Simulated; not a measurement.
# NaCoZr2F11, PBE: a self-consistent calculation at fixed positions

Program: an electronic-structure code (development build), plane waves with its own PAW datasets. The cell is a known structure type with other elements put in, then strained and with its atoms displaced. It was generated, and needn't be a real material.

## Input

Lengths are in Å, energies in eV and positions fractional. Keys for the starting density, mixing and convergence are left out.

```yaml
crystal:
  lattice:
    - [4.58967, 3.298985, -0.048642]
    - [4.625496, -3.347219, -0.095487]
    - [3.593019, -0.066622, -7.149607]
  atoms:
    - { symbol: Na, position: [0.033395, 0.926923, 0.021189] }
    - { symbol: Co, position: [0.994836, 0.004897, 0.535808] }
    - { symbol: Zr, position: [0.511934, 0.500451, 0.740412] }
    - { symbol: Zr, position: [0.490442, 0.495753, 0.245015] }
    - { symbol: F, position: [0.464101, 0.535243, 0.511423] }
    - { symbol: F, position: [0.324458, 0.658625, 0.992916] }
    - { symbol: F, position: [0.638464, 0.32513, 0.004573] }
    - { symbol: F, position: [0.253065, 0.25631, 0.348829] }
    - { symbol: F, position: [0.731699, 0.756925, 0.652684] }
    - { symbol: F, position: [0.2148, 0.28856, 0.897231] }
    - { symbol: F, position: [0.725669, 0.692213, 0.106737] }
    - { symbol: F, position: [0.234356, 0.828135, 0.686276] }
    - { symbol: F, position: [0.177198, 0.771698, 0.308222] }
    - { symbol: F, position: [0.786554, 0.274877, 0.297849] }
    - { symbol: F, position: [0.77294, 0.17125, 0.715834] }
kpoints:
  mp_grid: { grid: [4, 4, 3], shift: [0.0, 0.5, 0.5] }
magnetization:
  spin_polarized: false
scf:
  occupations: { method: methfessel_paxton, width: 0.0642 }
  lower_state_search: "off"
hamiltonian:
  pseudopotentials: { kind: paw }
  xc: pbe
basis:
  ecutwfc: 420
```

## Result

- Free energy: -23885.3121 eV per cell, -1592.3541 eV per atom (its zero depends on the PAW datasets)
- Energy extrapolated to zero smearing: -23885.3079 eV per cell
- Valence electrons: 127
- k-points at the start of the run: 24
- Spin: not polarised

Electrons near each atom are the smooth valence density's integral over a sphere (radii in Å: Na 1.40, Co 1.39, Zr 1.40, F 0.96). The spheres may overlap, only waves up to 11 Å⁻¹ are summed, and the values aren't ionic charges.

| Atom | Electrons |
|---|---|
| Na 1 | 8.66 |
| Co 2 | 16.41 |
| Zr 3 | 10.52 |
| Zr 4 | 11.15 |
| F 5 | 6.83 |
| F 6 | 6.78 |
| F 7 | 6.73 |
| F 8 | 6.75 |
| F 9 | 6.74 |
| F 10 | 6.69 |
| F 11 | 6.84 |
| F 12 | 6.76 |
| F 13 | 6.73 |
| F 14 | 6.80 |
| F 15 | 6.76 |

Long-wave Fourier components of the smooth valence density, as its integral over the cell times exp(-iG·r), in electrons:

| h k l | d, Å | Re | Im |
|---|---|---|---|
| 0 0 1 | 7.092 | -5.99 | 2.91 |
| 0 1 0 | 5.163 | -6.36 | 3.63 |
| 1 0 0 | 5.147 | -2.93 | -2.99 |
| 0 1 1 | 4.949 | -15.4 | 9.15 |
| 1 0 1 | 4.866 | -11.9 | 0.10 |
| 1 1 1 | 4.571 | -10.4 | 4.38 |
| 1 1 0 | 4.085 | 53.8 | 0.37 |
| 1 0 -1 | 3.700 | -4.74 | -0.32 |
| 0 1 -1 | 3.677 | -8.59 | -7.76 |
| 1 1 2 | 3.638 | 2.01 | -6.50 |
| 0 0 2 | 3.546 | 3.29 | -8.97 |
| 0 1 2 | 3.452 | 37.5 | -3.58 |
| 1 0 2 | 3.401 | 36.6 | -6.61 |
| 1 -1 0 | 3.323 | 33.5 | -1.75 |

This state isn't known to be the ground state.
